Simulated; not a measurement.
# Zn8Sb8, PBE: a self-consistent calculation at fixed positions

Program: an electronic-structure code (development build), plane waves with its own PAW datasets. The cell matches entry 9008882 of the Crystallography Open Database, at 1.021 times its volume per atom.

## Input

Lengths are in Å, energies in eV and positions fractional. Keys for the starting density, mixing and convergence are left out.

```yaml
crystal:
  lattice:
    - [6.261287, 0.0, 0.0]
    - [0.0, 7.794889, 0.0]
    - [0.0, 0.0, 8.171493]
  atoms:
    - { symbol: Zn, position: [0.4539, 0.1115, 0.8673] }
    - { symbol: Zn, position: [0.0461, 0.8885, 0.3673] }
    - { symbol: Zn, position: [0.9539, 0.3885, 0.1327] }
    - { symbol: Zn, position: [0.5461, 0.6115, 0.6327] }
    - { symbol: Zn, position: [0.5461, 0.8885, 0.1327] }
    - { symbol: Zn, position: [0.9539, 0.1115, 0.6327] }
    - { symbol: Zn, position: [0.0461, 0.6115, 0.8673] }
    - { symbol: Zn, position: [0.4539, 0.3885, 0.3673] }
    - { symbol: Sb, position: [0.142, 0.0841, 0.1083] }
    - { symbol: Sb, position: [0.358, 0.9159, 0.6083] }
    - { symbol: Sb, position: [0.642, 0.4159, 0.8917] }
    - { symbol: Sb, position: [0.858, 0.5841, 0.3917] }
    - { symbol: Sb, position: [0.858, 0.9159, 0.8917] }
    - { symbol: Sb, position: [0.642, 0.0841, 0.3917] }
    - { symbol: Sb, position: [0.358, 0.5841, 0.1083] }
    - { symbol: Sb, position: [0.142, 0.4159, 0.6083] }
kpoints:
  mp_grid: { grid: [3, 3, 3], shift: [0.0, 0.0, 0.5] }
magnetization:
  spin_polarized: false
scf:
  occupations: { method: fermi_dirac }
  lower_state_search: "off"
hamiltonian:
  pseudopotentials: { kind: paw }
  xc: pbe
basis:
  ecutwfc: 420
```

## Result

- Free energy: -78428.5736 eV per cell, -4901.7858 eV per atom (its zero depends on the PAW datasets)
- Energy extrapolated to zero smearing: -78428.5663 eV per cell
- Valence electrons: 216
- k-points at the start of the run: 8
- Spin: not polarised

Electrons near each atom are the smooth valence density's integral over a sphere (radii in Å: Zn 1.40, Sb 1.40). The spheres may overlap, only waves up to 11 Å⁻¹ are summed, and the values aren't ionic charges.

| Atom | Electrons |
|---|---|
| Zn 1 | 11.18 |
| Zn 2 | 11.18 |
| Zn 3 | 11.18 |
| Zn 4 | 11.18 |
| Zn 5 | 11.18 |
| Zn 6 | 11.18 |
| Zn 7 | 11.18 |
| Zn 8 | 11.18 |
| Sb 9 | 13.15 |
| Sb 10 | 13.15 |
| Sb 11 | 13.15 |
| Sb 12 | 13.15 |
| Sb 13 | 13.15 |
| Sb 14 | 13.15 |
| Sb 15 | 13.15 |
| Sb 16 | 13.15 |

Long-wave Fourier components of the smooth valence density, as its integral over the cell times exp(-iG·r), in electrons:

| h k l | d, Å | Re | Im |
|---|---|---|---|
| 1 1 1 | 4.191 | -1.03 | 0.00 |
| 1 1 -1 | 4.191 | -1.03 | 0.00 |
| 1 -1 1 | 4.191 | -1.03 | 0.00 |
| 1 -1 -1 | 4.191 | -1.03 | 0.00 |
| 0 0 2 | 4.086 | 10.8 | 0.00 |
| 0 2 0 | 3.897 | 54.9 | 0.00 |
| 0 2 1 | 3.518 | 9.37 | 0.00 |
| 0 2 -1 | 3.518 | -9.37 | 0.00 |
| 1 0 2 | 3.422 | -39.4 | 0.00 |
| 1 0 -2 | 3.422 | 39.4 | 0.00 |
| 1 1 2 | 3.133 | -65.1 | 0.00 |
| 1 1 -2 | 3.133 | 65.1 | 0.00 |
| 1 -1 2 | 3.133 | 65.1 | 0.00 |
| 1 -1 -2 | 3.133 | -65.1 | 0.00 |

This state isn't known to be the ground state.
